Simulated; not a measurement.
# Se8Cu4Sm4, PBE: a self-consistent calculation at fixed positions

Program: an electronic-structure code (development build), plane waves with its own PAW datasets. The cell matches entry 1532583 of the Crystallography Open Database, at 1.037 times its volume per atom.

## Input

Lengths are in Å, energies in eV and positions fractional. Keys for the starting density, mixing and convergence are left out.

```yaml
crystal:
  lattice:
    - [6.747107, 0.0, 0.0]
    - [0.0, 7.472885, 0.0]
    - [-0.886725, 0.0, 7.103862]
  atoms:
    - { symbol: Se, position: [0.0984, 0.38962, 0.2814] }
    - { symbol: Se, position: [0.9016, 0.88962, 0.2186] }
    - { symbol: Se, position: [0.9016, 0.61038, 0.7186] }
    - { symbol: Se, position: [0.0984, 0.11038, 0.7814] }
    - { symbol: Cu, position: [0.0755, 0.6604, 0.0504] }
    - { symbol: Cu, position: [0.9245, 0.1604, 0.4496] }
    - { symbol: Cu, position: [0.9245, 0.3396, 0.9496] }
    - { symbol: Cu, position: [0.0755, 0.8396, 0.5504] }
    - { symbol: Sm, position: [0.30583, 0.04681, 0.19861] }
    - { symbol: Sm, position: [0.69417, 0.54681, 0.30139] }
    - { symbol: Sm, position: [0.69417, 0.95319, 0.80139] }
    - { symbol: Sm, position: [0.30583, 0.45319, 0.69861] }
    - { symbol: Se, position: [0.5768, 0.27476, 0.9992] }
    - { symbol: Se, position: [0.4232, 0.77476, 0.5008] }
    - { symbol: Se, position: [0.4232, 0.72524, 0.0008] }
    - { symbol: Se, position: [0.5768, 0.22524, 0.4992] }
kpoints:
  mp_grid: { grid: [3, 3, 3], shift: [0.0, 0.5, 0.0] }
magnetization:
  spin_polarized: false
scf:
  occupations: { method: fermi_dirac }
  lower_state_search: "off"
hamiltonian:
  pseudopotentials: { kind: paw }
  xc: pbe
basis:
  ecutwfc: 420
```

## Result

- Free energy: -103232.7123 eV per cell, -6452.0445 eV per atom (its zero depends on the PAW datasets)
- Energy extrapolated to zero smearing: -103231.0795 eV per cell
- Valence electrons: 268
- k-points at the start of the run: 10
- Spin: not polarised

Electrons near each atom are the smooth valence density's integral over a sphere (radii in Å: Se 1.40, Cu 1.40, Sm 1.40). The spheres may overlap, only waves up to 11 Å⁻¹ are summed, and the values aren't ionic charges.

| Atom | Electrons |
|---|---|
| Se 1 | 15.10 |
| Se 2 | 15.10 |
| Se 3 | 15.10 |
| Se 4 | 15.10 |
| Cu 5 | 18.51 |
| Cu 6 | 18.51 |
| Cu 7 | 18.51 |
| Cu 8 | 18.51 |
| Sm 9 | 13.64 |
| Sm 10 | 13.64 |
| Sm 11 | 13.64 |
| Sm 12 | 13.64 |
| Se 13 | 15.12 |
| Se 14 | 15.12 |
| Se 15 | 15.12 |
| Se 16 | 15.12 |

Long-wave Fourier components of the smooth valence density, as its integral over the cell times exp(-iG·r), in electrons:

| h k l | d, Å | Re | Im |
|---|---|---|---|
| 1 0 0 | 6.695 | 40.4 | 0.00 |
| 0 1 1 | 5.149 | -19.9 | 0.00 |
| 0 1 -1 | 5.149 | -19.9 | 0.00 |
| 1 1 0 | 4.987 | 18.0 | 0.00 |
| 1 -1 0 | 4.987 | -18.0 | 0.00 |
| 1 1 -1 | 4.271 | -10.0 | 0.00 |
| 1 -1 -1 | 4.271 | -10.0 | 0.00 |
| 1 1 1 | 3.915 | -29.9 | 0.00 |
| 1 -1 1 | 3.915 | -29.9 | 0.00 |
| 0 2 0 | 3.736 | -30.9 | 0.00 |
| 0 0 2 | 3.552 | 22.0 | 0.00 |
| 2 0 0 | 3.348 | 48.3 | 0.00 |
| 1 0 -2 | 3.312 | 5.44 | 0.00 |
| 0 2 1 | 3.307 | 7.63 | 0.00 |

This state isn't known to be the ground state.
